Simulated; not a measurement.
# Na2F2, PBE: a self-consistent calculation at fixed positions

Program: an electronic-structure code (development build), plane waves with its own PAW datasets. The cell is strained, with displaced atoms. It was generated, and needn't be a real material.

## Input

Lengths are in Å, energies in eV and positions fractional. Keys for the starting density, mixing and convergence are left out.

```yaml
crystal:
  lattice:
    - [-2.298911, -0.006819, 2.298654]
    - [2.303106, -0.005716, 2.302849]
    - [0.001102, 4.601782, -0.012535]
  atoms:
    - { symbol: Na, position: [0.034382, 0.95616, 0.003723] }
    - { symbol: Na, position: [0.523726, 0.487325, 0.470502] }
    - { symbol: F, position: [0.015649, 0.006177, 0.526545] }
    - { symbol: F, position: [0.480889, 0.425416, 0.986964] }
kpoints:
  mp_grid: { grid: [6, 6, 4], shift: [0.5, 0.0, 0.0] }
magnetization:
  spin_polarized: false
scf:
  occupations: { method: fermi_dirac }
  lower_state_search: "off"
hamiltonian:
  pseudopotentials: { kind: paw }
  xc: pbe
basis:
  ecutwfc: 420
```

## Result

- Free energy: -4594.6394 eV per cell, -1148.6599 eV per atom (its zero depends on the PAW datasets)
- Energy extrapolated to zero smearing: -4594.6394 eV per cell
- Valence electrons: 32
- k-points at the start of the run: 72
- Spin: not polarised

Electrons near each atom are the smooth valence density's integral over a sphere (radii in Å: Na 1.40, F 0.96). The spheres may overlap, only waves up to 11 Å⁻¹ are summed, and the values aren't ionic charges.

| Atom | Electrons |
|---|---|
| Na 1 | 8.54 |
| Na 2 | 8.47 |
| F 3 | 6.73 |
| F 4 | 6.73 |

Long-wave Fourier components of the smooth valence density, as its integral over the cell times exp(-iG·r), in electrons:

| h k l | d, Å | Re | Im |
|---|---|---|---|
| 0 0 1 | 4.602 | 0.20 | 0.05 |
| 0 1 0 | 3.257 | 0.39 | -1.54 |
| 1 0 0 | 3.251 | -0.07 | -1.73 |
| 0 1 -1 | 2.663 | 2.43 | -1.42 |
| 1 0 -1 | 2.660 | 1.87 | -3.86 |
| 0 1 1 | 2.654 | 2.77 | 1.59 |
| 1 0 1 | 2.650 | 2.42 | -0.96 |
| 1 -1 0 | 2.301 | 19.9 | -5.95 |
| 0 0 2 | 2.301 | 20.3 | 1.09 |
| 1 1 0 | 2.301 | 20.1 | 1.88 |
| 1 1 -1 | 2.062 | -0.36 | 3.74 |
| 1 -1 -1 | 2.058 | -0.47 | -2.41 |
| 1 -1 1 | 2.058 | -0.74 | -2.63 |
| 1 1 1 | 2.053 | -0.67 | 3.34 |

This state isn't known to be the ground state.
